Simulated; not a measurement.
# CaAuBi, PBE: a self-consistent calculation at fixed positions

Program: an electronic-structure code (development build), plane waves with its own PAW datasets. The cell matches entry 1510599 of the Crystallography Open Database, at 1.006 times its volume per atom.

## Input

Lengths are in Å, energies in eV and positions fractional. Keys for the starting density, mixing and convergence are left out.

```yaml
crystal:
  lattice:
    - [0.0, 3.43276, 3.43276]
    - [3.43276, 0.0, 3.43276]
    - [3.43276, 3.43276, 0.0]
  atoms:
    - { symbol: Ca, position: [0.0, 0.0, 0.0] }
    - { symbol: Au, position: [0.25, 0.25, 0.25] }
    - { symbol: Bi, position: [0.5, 0.5, 0.5] }
kpoints:
  mp_grid: { grid: [5, 5, 5], shift: [0.0, 0.0, 0.0] }
magnetization:
  spin_polarized: false
scf:
  occupations: { method: fermi_dirac }
  lower_state_search: "off"
hamiltonian:
  pseudopotentials: { kind: paw }
  xc: pbe
basis:
  ecutwfc: 420
```

## Result

- Free energy: -27364.8811 eV per cell, -9121.6270 eV per atom (its zero depends on the PAW datasets)
- Energy extrapolated to zero smearing: -27364.8686 eV per cell
- Valence electrons: 44
- k-points at the start of the run: 10
- Spin: not polarised

Electrons near each atom are the smooth valence density's integral over a sphere (radii in Å: Ca 1.40, Au 1.40, Bi 1.40). The spheres may overlap, only waves up to 11 Å⁻¹ are summed, and the values aren't ionic charges.

| Atom | Electrons |
|---|---|
| Ca 1 | 8.49 |
| Au 2 | 17.91 |
| Bi 3 | 12.90 |

Long-wave Fourier components of the smooth valence density, as the integral over the cell of the density times exp(-iG·r), in electrons:

| h k l | d, Å | Re | Im |
|---|---|---|---|
| 1 1 1 | 3.964 | -3.31 | 14.3 |
| 0 0 1 | 3.964 | -3.31 | -14.3 |
| 0 1 0 | 3.964 | -3.31 | -14.3 |
| 1 0 0 | 3.964 | -3.31 | -14.3 |
| 0 1 1 | 3.433 | 2.20 | 0.00 |
| 1 0 1 | 3.433 | 2.20 | 0.00 |
| 1 1 0 | 3.433 | 2.20 | 0.00 |
| 1 1 2 | 2.427 | 19.9 | 0.00 |
| 1 2 1 | 2.427 | 19.9 | 0.00 |
| 1 -1 0 | 2.427 | 19.9 | 0.00 |
| 2 1 1 | 2.427 | 19.9 | 0.00 |
| 0 1 -1 | 2.427 | 19.9 | 0.00 |
| 1 0 -1 | 2.427 | 19.9 | 0.00 |
| 0 1 2 | 2.070 | -0.85 | 7.36 |

This state isn't known to be the ground state.
